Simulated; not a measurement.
# F6YN2Sr, a composed functional: a self-consistent calculation at fixed positions

Program: an electronic-structure code (development build), plane waves with its own PAW datasets. The cell is a known structure type with other elements put in, at an estimated volume. It was generated, and needn't be a real material.

## Input

Lengths are in Å, energies in eV and positions fractional. Keys for the starting density, mixing and convergence are left out.

```yaml
crystal:
  lattice:
    - [0.0, 4.003478, 4.003478]
    - [4.003478, 0.0, 4.003478]
    - [4.003478, 4.003478, 0.0]
  atoms:
    - { symbol: F, position: [0.75, 0.25, 0.25] }
    - { symbol: F, position: [0.25, 0.75, 0.25] }
    - { symbol: F, position: [0.25, 0.75, 0.75] }
    - { symbol: F, position: [0.75, 0.25, 0.75] }
    - { symbol: F, position: [0.25, 0.25, 0.75] }
    - { symbol: F, position: [0.75, 0.75, 0.25] }
    - { symbol: "Y", position: [0.0, 0.0, 0.0] }
    - { symbol: "N", position: [0.25, 0.25, 0.25] }
    - { symbol: "N", position: [0.75, 0.75, 0.75] }
    - { symbol: Sr, position: [0.5, 0.5, 0.5] }
kpoints:
  mp_grid: { grid: [2, 2, 2], shift: [0, 0, 0] }
magnetization:
  spin_polarized: false
scf:
  occupations: { method: methfessel_paxton, width: 0.0218 }
hamiltonian:
  pseudopotentials: { kind: paw }
  xc:
    exchange: pbe
    correlation: pbe
    exx: { coeff: 0.282, omega: 0.256 }
total_charge: -1
basis:
  ecutwfc: 420
```

## Result

The hybrid ran on the mesh above. Its free energy and density were then corrected to a 4×4×4 mesh, by adding the change that a PBE run showed between the two meshes.

- Free energy: -12996.6626 eV per cell, -1299.6663 eV per atom (its zero depends on the PAW datasets)
- Valence electrons: 74
- k-points at the start of the run: 3
- Spin: not polarised

Electrons near each atom are the smooth valence density's integral over a sphere (radii in Å: F 0.96, Y 1.40, N 1.02, Sr 1.40). The spheres may overlap, only waves up to 11 Å⁻¹ are summed, and the values aren't ionic charges.

| Atom | Electrons |
|---|---|
| F 1 | 6.88 |
| F 2 | 6.88 |
| F 3 | 6.88 |
| F 4 | 6.88 |
| F 5 | 6.88 |
| F 6 | 6.88 |
| Y 7 | 9.92 |
| N 8 | 4.06 |
| N 9 | 4.06 |
| Sr 10 | 9.39 |

Long-wave Fourier components of the smooth valence density, as its integral over the cell times exp(-iG·r), in electrons:

| h k l | d, Å | Re | Im |
|---|---|---|---|
| 0 0 1 | 4.623 | 0.61 | 0.00 |
| 0 1 0 | 4.623 | 0.61 | 0.00 |
| 1 0 0 | 4.623 | 0.61 | 0.00 |
| 1 1 1 | 4.623 | 0.61 | 0.00 |
| 0 1 1 | 4.003 | 18.0 | 0.00 |
| 1 0 1 | 4.003 | 18.0 | 0.00 |
| 1 1 0 | 4.003 | 18.0 | 0.00 |
| 1 2 1 | 2.831 | 4.66 | 0.00 |
| 2 1 1 | 2.831 | 4.66 | 0.00 |
| 0 1 -1 | 2.831 | 4.66 | 0.00 |
| 1 0 -1 | 2.831 | 4.66 | 0.00 |
| 1 1 2 | 2.831 | 4.66 | 0.00 |
| 1 -1 0 | 2.831 | 4.66 | 0.00 |
| 0 1 2 | 2.414 | 0.52 | 0.00 |

This state isn't known to be the ground state.
